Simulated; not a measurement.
# In4Hf4Sc4, r2SCAN: a self-consistent calculation at fixed positions

Program: an electronic-structure code (development build), plane waves with its own PAW datasets. The cell is a known structure type with other elements put in, at an estimated volume. It was generated, and needn't be a real material.

## Input

Lengths are in Å, energies in eV and positions fractional. Keys for the starting density, mixing and convergence are left out.

```yaml
crystal:
  lattice:
    - [7.062915, 0.0, 0.0]
    - [0.0, 4.619413, 0.0]
    - [0.0, 0.0, 8.034132]
  atoms:
    - { symbol: In, position: [0.2161, 0.25, 0.592] }
    - { symbol: In, position: [0.2839, 0.75, 0.092] }
    - { symbol: In, position: [0.7161, 0.25, 0.908] }
    - { symbol: In, position: [0.7839, 0.75, 0.408] }
    - { symbol: Hf, position: [0.802, 0.25, 0.569] }
    - { symbol: Hf, position: [0.698, 0.75, 0.069] }
    - { symbol: Hf, position: [0.302, 0.25, 0.931] }
    - { symbol: Hf, position: [0.198, 0.75, 0.431] }
    - { symbol: Sc, position: [0.538, 0.25, 0.285] }
    - { symbol: Sc, position: [0.962, 0.75, 0.785] }
    - { symbol: Sc, position: [0.038, 0.25, 0.215] }
    - { symbol: Sc, position: [0.462, 0.75, 0.715] }
kpoints:
  mp_grid: { grid: [3, 4, 3], shift: [0.5, 0.0, 0.0] }
magnetization:
  spin_polarized: false
scf:
  occupations: { method: fermi_dirac }
  lower_state_search: "off"
hamiltonian:
  pseudopotentials: { kind: paw }
  xc: r2scan
basis:
  ecutwfc: 500
```

## Result

- Free energy: -93940.0569 eV per cell, -7828.3381 eV per atom (its zero depends on the PAW datasets)
- Energy extrapolated to zero smearing: -93939.8518 eV per cell
- Valence electrons: 200
- k-points at the start of the run: 12
- Spin: not polarised

Electrons near each atom are the smooth valence density's integral over a sphere (radii in Å: In 1.40, Hf 1.40, Sc 1.40). The spheres may overlap, only waves up to 11 Å⁻¹ are summed, and the values aren't ionic charges.

| Atom | Electrons |
|---|---|
| In 1 | 11.91 |
| In 2 | 11.91 |
| In 3 | 11.91 |
| In 4 | 11.91 |
| Hf 5 | 24.10 |
| Hf 6 | 24.10 |
| Hf 7 | 24.10 |
| Hf 8 | 24.10 |
| Sc 9 | 9.50 |
| Sc 10 | 9.50 |
| Sc 11 | 9.50 |
| Sc 12 | 9.50 |

Long-wave Fourier components of the smooth valence density, as its integral over the cell times exp(-iG·r), in electrons:

| h k l | d, Å | Re | Im |
|---|---|---|---|
| 1 0 1 | 5.305 | -26.3 | 0.00 |
| 1 0 -1 | 5.305 | -26.3 | 0.00 |
| 0 0 2 | 4.017 | 39.9 | 0.00 |
| 0 1 1 | 4.005 | 24.3 | 0.00 |
| 0 1 -1 | 4.005 | -24.3 | 0.00 |
| 2 0 0 | 3.531 | -67.0 | 0.00 |
| 1 0 2 | 3.492 | 21.1 | 0.00 |
| 1 0 -2 | 3.492 | -21.1 | 0.00 |
| 1 1 1 | 3.484 | -38.7 | 0.00 |
| 1 1 -1 | 3.484 | -38.7 | 0.00 |
| 1 -1 1 | 3.484 | 38.7 | 0.00 |
| 1 -1 -1 | 3.484 | 38.7 | 0.00 |
| 2 0 1 | 3.233 | -23.5 | 0.00 |
| 2 0 -1 | 3.233 | 23.5 | 0.00 |

This state isn't known to be the ground state.
